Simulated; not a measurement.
# SrO6GeTe, r2SCAN: a self-consistent calculation at fixed positions

Program: an electronic-structure code (development build), plane waves with its own PAW datasets. The cell is disordered. It was generated, and needn't be a real material. It carries a charge of +1 e.

## Input

Lengths are in Å, energies in eV and positions fractional. Keys for the starting density, mixing and convergence are left out.

```yaml
crystal:
  lattice:
    - [4.988509, 0.439478, -0.142096]
    - [0.689246, 4.35834, -0.004257]
    - [0.475528, -0.092857, 6.368564]
  atoms:
    - { symbol: Sr, position: [0.410495, 0.000495, 0.019541] }
    - { symbol: O, position: [0.677683, 0.610686, 0.33839] }
    - { symbol: O, position: [0.947174, 0.714867, 0.843128] }
    - { symbol: O, position: [0.019489, 0.180475, 0.706913] }
    - { symbol: O, position: [0.457577, 0.97487, 0.567826] }
    - { symbol: O, position: [0.2908, 0.628371, 0.38881] }
    - { symbol: O, position: [0.974711, 0.566137, 0.554373] }
    - { symbol: Ge, position: [0.562476, 0.456294, 0.669054] }
    - { symbol: Te, position: [0.881787, 0.054955, 0.362378] }
kpoints:
  mp_grid: { grid: [4, 4, 3], shift: [0.5, 0.5, 0.5] }
magnetization:
  spin_polarized: false
scf:
  occupations: { method: fermi_dirac }
  lower_state_search: "off"
hamiltonian:
  pseudopotentials: { kind: paw }
  xc: r2scan
total_charge: 1
basis:
  ecutwfc: 500
```

## Result

- Free energy: -18252.7610 eV per cell, -2028.0846 eV per atom (its zero depends on the PAW datasets)
- Energy extrapolated to zero smearing: -18252.6679 eV per cell
- Valence electrons: 75
- k-points at the start of the run: 24
- Spin: not polarised

Electrons near each atom are the smooth valence density's integral over a sphere (radii in Å: Sr 1.40, O 0.95, Ge 1.40, Te 1.40). The spheres may overlap, only waves up to 11 Å⁻¹ are summed, and the values aren't ionic charges.

| Atom | Electrons |
|---|---|
| Sr 1 | 7.89 |
| O 2 | 5.43 |
| O 3 | 5.26 |
| O 4 | 5.29 |
| O 5 | 5.36 |
| O 6 | 5.34 |
| O 7 | 5.31 |
| Ge 8 | 12.47 |
| Te 9 | 13.65 |

Long-wave Fourier components of the smooth valence density, as the integral over the cell of the density times exp(-iG·r), in electrons:

| h k l | d, Å | Re | Im |
|---|---|---|---|
| 0 0 1 | 6.380 | -23.1 | 5.56 |
| 1 0 0 | 4.855 | -0.80 | 9.31 |
| 0 1 0 | 4.281 | 0.64 | 3.33 |
| 1 0 1 | 3.954 | -0.14 | -10.5 |
| 1 0 -1 | 3.779 | -3.79 | -3.58 |
| 1 1 0 | 3.685 | 8.40 | -3.71 |
| 0 1 -1 | 3.579 | 2.95 | 10.7 |
| 0 1 1 | 3.530 | 10.7 | -9.15 |
| 1 1 1 | 3.223 | -8.57 | -3.15 |
| 0 0 2 | 3.190 | -2.58 | 4.25 |
| 1 1 -1 | 3.160 | -13.3 | 3.19 |
| 1 -1 0 | 2.883 | 4.40 | -1.70 |
| 1 0 2 | 2.725 | -8.21 | 5.92 |
| 1 -1 1 | 2.665 | 8.69 | -5.09 |

This state isn't known to be the ground state.
